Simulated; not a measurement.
# Tl4F8O2Se2, r2SCAN: a self-consistent calculation at fixed positions

Program: an electronic-structure code (development build), plane waves with its own PAW datasets. The cell is a known structure type with other elements put in, at an estimated volume, with no exact symmetry. It was generated, and needn't be a real material.

## Input

Lengths are in Å, energies in eV and positions fractional. Keys for the starting density, mixing and convergence are left out.

```yaml
crystal:
  lattice:
    - [6.30298072, 0.26535115, 0.07830326]
    - [2.86135936, -6.69368947, -0.17558171]
    - [-0.08386949, -0.21035325, -6.57046721]
  atoms:
    - { symbol: Tl, position: [0.568159, 0.862076, 0.748205] }
    - { symbol: Tl, position: [0.434986, 0.135421, 0.233494] }
    - { symbol: F, position: [0.120614, 0.233165, 0.940494] }
    - { symbol: F, position: [0.894635, 0.766304, 0.460925] }
    - { symbol: F, position: [0.320496, 0.782585, 0.04642] }
    - { symbol: F, position: [0.666342, 0.229302, 0.555092] }
    - { symbol: F, position: [0.865234, 0.80402, 0.050625] }
    - { symbol: F, position: [0.125343, 0.205863, 0.557154] }
    - { symbol: F, position: [0.661973, 0.220316, 0.9559] }
    - { symbol: F, position: [0.336088, 0.777358, 0.445859] }
    - { symbol: Tl, position: [0.243107, 0.518405, 0.73757] }
    - { symbol: Tl, position: [0.756598, 0.486227, 0.252389] }
    - { symbol: O, position: [0.789702, 0.437237, 0.751686] }
    - { symbol: O, position: [0.230106, 0.533171, 0.245701] }
    - { symbol: Se, position: [0.896014, 0.207389, 0.740245] }
    - { symbol: Se, position: [0.105097, 0.798688, 0.254574] }
kpoints:
  mp_grid: { grid: [3, 3, 3], shift: [0.0, 0.5, 0.0] }
magnetization:
  spin_polarized: false
scf:
  occupations: { method: fermi_dirac }
  lower_state_search: "off"
hamiltonian:
  pseudopotentials: { kind: paw }
  xc: r2scan
basis:
  ecutwfc: 500
```

## Result

- Free energy: -64402.9264 eV per cell, -4025.1829 eV per atom (its zero depends on the PAW datasets)
- Energy extrapolated to zero smearing: -64402.9264 eV per cell
- Valence electrons: 152
- k-points at the start of the run: 14
- Spin: not polarised

Electrons near each atom are the smooth valence density's integral over a sphere (radii in Å: Tl 1.40, F 0.96, O 0.95, Se 1.40). The spheres may overlap, only waves up to 11 Å⁻¹ are summed, and the values aren't ionic charges.

| Atom | Electrons |
|---|---|
| Tl 1 | 11.11 |
| Tl 2 | 11.12 |
| F 3 | 6.73 |
| F 4 | 6.70 |
| F 5 | 6.71 |
| F 6 | 6.76 |
| F 7 | 6.71 |
| F 8 | 6.72 |
| F 9 | 6.71 |
| F 10 | 6.74 |
| Tl 11 | 11.11 |
| Tl 12 | 11.10 |
| O 13 | 5.90 |
| O 14 | 5.61 |
| Se 15 | 16.64 |
| Se 16 | 15.69 |

Long-wave Fourier components of the smooth valence density, as its integral over the cell times exp(-iG·r), in electrons:

| h k l | d, Å | Re | Im |
|---|---|---|---|
| 0 1 0 | 6.798 | -0.40 | -0.98 |
| 0 0 1 | 6.559 | -0.89 | 1.03 |
| 1 0 0 | 5.895 | 11.6 | -0.53 |
| 1 1 0 | 5.532 | 12.1 | 0.16 |
| 0 1 1 | 4.873 | 29.4 | -1.49 |
| 0 1 -1 | 4.581 | -25.2 | -0.88 |
| 1 0 -1 | 4.490 | 13.9 | -0.96 |
| 1 0 1 | 4.286 | -18.1 | 1.75 |
| 1 1 1 | 4.243 | 14.7 | 0.94 |
| 1 1 -1 | 4.215 | -18.3 | 2.00 |
| 1 -1 0 | 3.830 | -23.8 | 0.01 |
| 1 2 0 | 3.539 | -22.5 | 0.58 |
| 1 -1 -1 | 3.406 | 44.8 | 1.51 |
| 0 2 0 | 3.399 | -40.3 | 2.87 |

This state isn't known to be the ground state.
